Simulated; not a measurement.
# NH2, r2SCAN: a self-consistent calculation at fixed positions

Program: an electronic-structure code (development build), plane waves with its own PAW datasets. The system is an isolated atom, molecule or cluster in a periodic box.

## Input

Lengths are in Å, energies in eV and positions fractional. Keys for the starting density, mixing and convergence are left out.

```yaml
crystal:
  lattice:
    - [10.366048, 0.0, 0.0]
    - [0.0, 10.178777, 0.0]
    - [0.0, 0.0, 11.629654]
  atoms:
    - { symbol: "N", position: [0.538230198, 0.517686218, 0.485714819], spin: 1.0 }
    - { symbol: H, position: [0.508536759, 0.509043504, 0.565806455] }
    - { symbol: H, position: [0.461769802, 0.482313782, 0.434193545] }
kpoints:
  mp_grid: { grid: [1, 1, 1], shift: [0.0, 0.0, 0.0] }
magnetization:
  spin_polarized: true
scf:
  occupations: { method: fermi_dirac }
hamiltonian:
  pseudopotentials: { kind: paw }
  xc: r2scan
basis:
  ecutwfc: 500
```

## Result

- Free energy: -415.1700 eV per cell, -138.3900 eV per atom (its zero depends on the PAW datasets)
- Energy extrapolated to zero smearing: -415.1700 eV per cell
- Valence electrons: 7
- k-points at the start of the run: 1
- Spin: collinear
- Total spin moment of the cell: about 1.0 μB

Electrons near each atom are the smooth valence density's integral over a sphere (radii in Å: N 1.02, H 0.66). The spheres may overlap, only waves up to 11 Å⁻¹ are summed, and the values aren't ionic charges. The spin moments are the program's own, from other spheres that don't overlap.

| Atom | Electrons | Spin moment, μB |
|---|---|---|
| N 1 | 4.98 | 0.23 |
| H 2 | 1.03 | -0.01 |
| H 3 | 0.90 | -0.01 |

Long-wave Fourier components of the smooth valence density, as its integral over the cell times exp(-iG·r), in electrons:

| h k l | d, Å | Re | Im |
|---|---|---|---|
| 0 0 1 | 11.630 | -6.64 | -0.49 |
| 1 0 0 | 10.366 | -6.53 | 1.14 |
| 0 1 0 | 10.179 | -6.68 | 0.56 |
| 1 0 1 | 7.738 | 6.24 | -0.66 |
| 1 0 -1 | 7.738 | 6.15 | -1.55 |
| 0 1 1 | 7.659 | 6.36 | -0.07 |
| 0 1 -1 | 7.659 | 6.33 | -1.00 |
| 1 1 0 | 7.263 | 6.06 | -1.59 |
| 1 -1 0 | 7.263 | 6.42 | -0.57 |
| 1 1 1 | 6.160 | -5.81 | 1.14 |
| 1 1 -1 | 6.160 | -5.70 | 1.94 |
| 1 -1 1 | 6.160 | -6.13 | 0.11 |
| 1 -1 -1 | 6.160 | -6.06 | 1.00 |
| 0 0 2 | 5.815 | 5.68 | 0.88 |

This state isn't known to be the ground state.
